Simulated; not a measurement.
# Ba2Mg2F8, LDA: a self-consistent calculation at fixed positions

Program: an electronic-structure code (development build), plane waves with its own PAW datasets. The cell is a slab in vacuum. It was generated, and needn't be a real material.

## Input

Lengths are in Å, energies in eV and positions fractional. Keys for the starting density, mixing and convergence are left out.

```yaml
crystal:
  lattice:
    - [5.862442, 0.0, 0.0]
    - [0.046337, -7.504001, 0.0]
    - [0.0, 0.0, 11.086293]
  atoms:
    - { symbol: Ba, position: [0.469864, 0.438016, 0.305017] }
    - { symbol: Ba, position: [0.969227, 0.727425, 0.047753] }
    - { symbol: Mg, position: [0.993809, 0.232376, 0.151367] }
    - { symbol: Mg, position: [0.511029, 0.922796, 0.210041] }
    - { symbol: F, position: [0.215428, 0.457284, 0.103618] }
    - { symbol: F, position: [0.706075, 0.723502, 0.247945] }
    - { symbol: F, position: [0.72992, 0.384027, 0.122485] }
    - { symbol: F, position: [0.231167, 0.767624, 0.230338] }
    - { symbol: F, position: [0.310209, 0.118797, 0.161174] }
    - { symbol: F, position: [0.806666, 0.028815, 0.17682] }
    - { symbol: F, position: [0.022284, 0.302804, 0.322377] }
    - { symbol: F, position: [0.488095, 0.860166, 0.027256] }
kpoints:
  mp_grid: { grid: [3, 3, 1], shift: [0.0, 0.5, 0.0] }
magnetization:
  spin_polarized: false
scf:
  occupations: { method: methfessel_paxton, width: 0.0151 }
  lower_state_search: "off"
hamiltonian:
  pseudopotentials: { kind: paw }
  xc: lda
basis:
  ecutwfc: 420
```

## Result

- Free energy: -21729.4666 eV per cell, -1810.7889 eV per atom (its zero depends on the PAW datasets)
- Energy extrapolated to zero smearing: -21729.4666 eV per cell
- Valence electrons: 96
- k-points at the start of the run: 5
- Spin: not polarised

Electrons near each atom are the smooth valence density's integral over a sphere (radii in Å: Ba 1.40, Mg 1.40, F 0.96). The spheres may overlap, only waves up to 11 Å⁻¹ are summed, and the values aren't ionic charges.

| Atom | Electrons |
|---|---|
| Ba 1 | 7.28 |
| Ba 2 | 7.29 |
| Mg 3 | 9.70 |
| Mg 4 | 9.77 |
| F 5 | 6.66 |
| F 6 | 6.70 |
| F 7 | 6.68 |
| F 8 | 6.67 |
| F 9 | 6.70 |
| F 10 | 6.73 |
| F 11 | 6.66 |
| F 12 | 6.65 |

Long-wave Fourier components of the smooth valence density, as its integral over the cell times exp(-iG·r), in electrons:

| h k l | d, Å | Re | Im |
|---|---|---|---|
| 0 0 1 | 11.086 | 35.7 | -70.8 |
| 0 1 0 | 7.504 | 2.37 | 0.20 |
| 0 1 1 | 6.214 | 1.58 | 2.44 |
| 0 1 -1 | 6.214 | 10.1 | 7.65 |
| 1 0 0 | 5.862 | -0.64 | -0.62 |
| 0 0 2 | 5.543 | -25.9 | -35.1 |
| 1 0 1 | 5.182 | 1.32 | 1.25 |
| 1 0 -1 | 5.182 | 1.44 | -0.93 |
| 1 1 0 | 4.634 | -10.0 | -12.2 |
| 1 -1 0 | 4.606 | -5.77 | 17.2 |
| 0 1 2 | 4.459 | -8.89 | -5.24 |
| 0 1 -2 | 4.459 | -1.54 | 12.6 |
| 1 1 1 | 4.275 | -17.5 | 3.77 |
| 1 1 -1 | 4.275 | 4.10 | -6.82 |

This state isn't known to be the ground state.
